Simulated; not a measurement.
# Pt2Ba2, PBE: a self-consistent calculation at fixed positions

Program: an electronic-structure code (development build), plane waves with its own PAW datasets. The cell is strained, with displaced atoms. It was generated, and needn't be a real material.

## Input

Lengths are in Å, energies in eV and positions fractional. Keys for the starting density, mixing and convergence are left out.

```yaml
crystal:
  lattice:
    - [2.392757, 4.383887, 0.019438]
    - [-2.61792, 4.513885, -0.044725]
    - [0.068768, -0.015647, 5.411476]
  atoms:
    - { symbol: Pt, position: [0.01258, 0.031482, 2.3e-05] }
    - { symbol: Pt, position: [0.011402, 0.956152, 0.447678] }
    - { symbol: Ba, position: [0.319868, 0.331322, 0.220791] }
    - { symbol: Ba, position: [0.729515, 0.63548, 0.799614] }
kpoints:
  mp_grid: { grid: [4, 4, 4], shift: [0.0, 0.0, 0.0] }
magnetization:
  spin_polarized: false
scf:
  occupations: { method: fermi_dirac }
  lower_state_search: "off"
hamiltonian:
  pseudopotentials: { kind: paw }
  xc: pbe
basis:
  ecutwfc: 420
```

## Result

- Free energy: -36947.4092 eV per cell, -9236.8523 eV per atom (its zero depends on the PAW datasets)
- Energy extrapolated to zero smearing: -36947.3829 eV per cell
- Valence electrons: 56
- k-points at the start of the run: 36
- Spin: not polarised

Electrons near each atom are the smooth valence density's integral over a sphere (radii in Å: Pt 1.40, Ba 1.40). The spheres may overlap, only waves up to 11 Å⁻¹ are summed, and the values aren't ionic charges.

| Atom | Electrons |
|---|---|
| Pt 1 | 17.11 |
| Pt 2 | 17.00 |
| Ba 3 | 7.48 |
| Ba 4 | 7.44 |

Long-wave Fourier components of the smooth valence density, as the integral over the cell of the density times exp(-iG·r), in electrons:

| h k l | d, Å | Re | Im |
|---|---|---|---|
| 0 0 1 | 5.410 | 4.15 | -5.15 |
| 0 1 0 | 4.459 | 21.1 | 0.35 |
| 1 1 0 | 4.444 | 20.5 | -0.62 |
| 1 0 0 | 4.269 | 24.8 | -1.64 |
| 0 1 -1 | 3.484 | 5.39 | -0.92 |
| 1 1 -1 | 3.442 | -8.24 | -2.00 |
| 1 1 1 | 3.426 | 6.39 | -10.2 |
| 0 1 1 | 3.400 | -5.97 | -9.62 |
| 1 0 1 | 3.383 | -7.78 | -2.21 |
| 1 0 -1 | 3.320 | 7.92 | 3.07 |
| 0 0 2 | 2.705 | 12.6 | 6.62 |
| 1 2 0 | 2.609 | 21.5 | 0.29 |
| 1 -1 0 | 2.502 | 21.2 | -3.04 |
| 2 1 0 | 2.494 | 21.0 | -2.76 |

This state isn't known to be the ground state.
